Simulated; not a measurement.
# Nb6In2, r2SCAN: a self-consistent calculation at fixed positions

Program: an electronic-structure code (development build), plane waves with its own PAW datasets. The cell is a slab in vacuum. It was generated, and needn't be a real material.

## Input

Lengths are in Å, energies in eV and positions fractional. Keys for the starting density, mixing and convergence are left out.

```yaml
crystal:
  lattice:
    - [5.19424, 0.0, 0.0]
    - [0.010383, 5.20914, 0.0]
    - [0.0, 0.0, 20.88234883]
  atoms:
    - { symbol: Nb, position: [0.239705, 0.998348, 0.40967145] }
    - { symbol: Nb, position: [0.488146, 0.757826, 0.53454151] }
    - { symbol: Nb, position: [0.729238, 0.997098, 0.40704233] }
    - { symbol: Nb, position: [0.492318, 0.265747, 0.53195684] }
    - { symbol: Nb, position: [0.010393, 0.499812, 0.46717864] }
    - { symbol: Nb, position: [0.998572, 0.504843, 0.59295767] }
    - { symbol: In, position: [0.998141, 0.996302, 0.531219] }
    - { symbol: In, position: [0.508163, 0.499885, 0.41068191] }
kpoints:
  mp_grid: { grid: [4, 4, 1], shift: [0.5, 0.0, 0.0] }
magnetization:
  spin_polarized: false
scf:
  occupations: { method: fermi_dirac }
  lower_state_search: "off"
hamiltonian:
  pseudopotentials: { kind: paw }
  xc: r2scan
efield:
  axis: 3
  dipole_correction: true
  amplitude: -0.298
basis:
  ecutwfc: 500
```

## Result

- Free energy: -38598.2730 eV per cell, -4824.7841 eV per atom (its zero depends on the PAW datasets)
- Energy extrapolated to zero smearing: -38598.1098 eV per cell
- Valence electrons: 104
- k-points at the start of the run: 8
- Spin: not polarised

Electrons near each atom are the smooth valence density's integral over a sphere (radii in Å: Nb 1.40, In 1.40). The spheres may overlap, only waves up to 11 Å⁻¹ are summed, and the values aren't ionic charges.

| Atom | Electrons |
|---|---|
| Nb 1 | 11.45 |
| Nb 2 | 11.41 |
| Nb 3 | 11.44 |
| Nb 4 | 11.41 |
| Nb 5 | 11.33 |
| Nb 6 | 11.23 |
| In 7 | 11.86 |
| In 8 | 11.81 |

Long-wave Fourier components of the smooth valence density, as its integral over the cell times exp(-iG·r), in electrons:

| h k l | d, Å | Re | Im |
|---|---|---|---|
| 0 0 1 | 20.882 | -93.1 | -8.45 |
| 0 0 2 | 10.441 | 65.2 | 12.4 |
| 0 0 3 | 6.961 | -30.7 | -9.65 |
| 0 0 4 | 5.221 | 1.10 | 1.13 |
| 0 1 0 | 5.209 | -0.66 | 0.87 |
| 1 0 0 | 5.194 | -0.83 | -1.27 |
| 0 1 1 | 5.054 | 0.30 | -7.38 |
| 0 1 -1 | 5.054 | 0.77 | 5.93 |
| 1 0 1 | 5.041 | 1.07 | 8.57 |
| 1 0 -1 | 5.041 | 0.18 | -5.82 |
| 0 1 2 | 4.661 | 0.21 | 9.99 |
| 0 1 -2 | 4.661 | -0.63 | -9.29 |
| 1 0 2 | 4.651 | -0.76 | -12.3 |
| 1 0 -2 | 4.651 | 0.55 | 9.05 |

This state isn't known to be the ground state.
